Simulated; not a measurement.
# BiRbF6, PBE: a self-consistent calculation at fixed positions

Program: an electronic-structure code (development build), plane waves with its own PAW datasets. The cell is disordered. It was generated, and needn't be a real material.

## Input

Lengths are in Å, energies in eV and positions fractional. Keys for the starting density, mixing and convergence are left out.

```yaml
crystal:
  lattice:
    - [5.228624, 1.040194, -0.378857]
    - [0.632693, 4.469779, -0.58796]
    - [0.201175, 0.61421, 5.943814]
  atoms:
    - { symbol: Bi, position: [0.830817, 0.352233, 0.840018] }
    - { symbol: Rb, position: [0.261891, 0.776444, 0.46742] }
    - { symbol: F, position: [0.648062, 0.924547, 0.783275] }
    - { symbol: F, position: [0.288106, 0.373608, 0.859885] }
    - { symbol: F, position: [0.863531, 0.895607, 0.086981] }
    - { symbol: F, position: [0.501738, 0.293194, 0.111762] }
    - { symbol: F, position: [0.505217, 0.805148, 0.030746] }
    - { symbol: F, position: [0.658456, 0.127624, 0.381966] }
kpoints:
  mp_grid: { grid: [4, 4, 3], shift: [0.0, 0.5, 0.5] }
magnetization:
  spin_polarized: false
scf:
  occupations: { method: fermi_dirac }
  lower_state_search: "off"
hamiltonian:
  pseudopotentials: { kind: paw }
  xc: pbe
basis:
  ecutwfc: 420
```

## Result

- Free energy: -20505.6886 eV per cell, -2563.2111 eV per atom (its zero depends on the PAW datasets)
- Energy extrapolated to zero smearing: -20505.6035 eV per cell
- Valence electrons: 66
- k-points at the start of the run: 24
- Spin: not polarised

Electrons near each atom are the smooth valence density's integral over a sphere (radii in Å: Bi 1.40, Rb 1.40, F 0.96). The spheres may overlap, only waves up to 11 Å⁻¹ are summed, and the values aren't ionic charges.

| Atom | Electrons |
|---|---|
| Bi 1 | 12.31 |
| Rb 2 | 7.44 |
| F 3 | 6.61 |
| F 4 | 6.59 |
| F 5 | 6.60 |
| F 6 | 6.50 |
| F 7 | 6.56 |
| F 8 | 6.52 |

Long-wave Fourier components of the smooth valence density, as its integral over the cell times exp(-iG·r), in electrons:

| h k l | d, Å | Re | Im |
|---|---|---|---|
| 0 0 1 | 5.977 | 17.6 | 6.83 |
| 1 0 0 | 5.033 | -12.6 | 12.8 |
| 0 1 0 | 4.287 | 5.86 | -4.60 |
| 1 1 0 | 3.992 | 1.93 | 9.96 |
| 1 0 -1 | 3.870 | -0.82 | 2.82 |
| 1 0 1 | 3.830 | -5.74 | 11.8 |
| 0 1 -1 | 3.514 | -7.75 | 4.01 |
| 0 1 1 | 3.454 | 0.66 | -10.5 |
| 1 1 -1 | 3.359 | -16.5 | 7.30 |
| 1 1 1 | 3.282 | 2.25 | -6.81 |
| 0 0 2 | 2.989 | 3.34 | 9.38 |
| 1 -1 0 | 2.828 | -7.66 | 8.60 |
| 2 1 0 | 2.582 | 3.61 | -5.26 |
| 1 0 -2 | 2.582 | -1.36 | -7.65 |

This state isn't known to be the ground state.
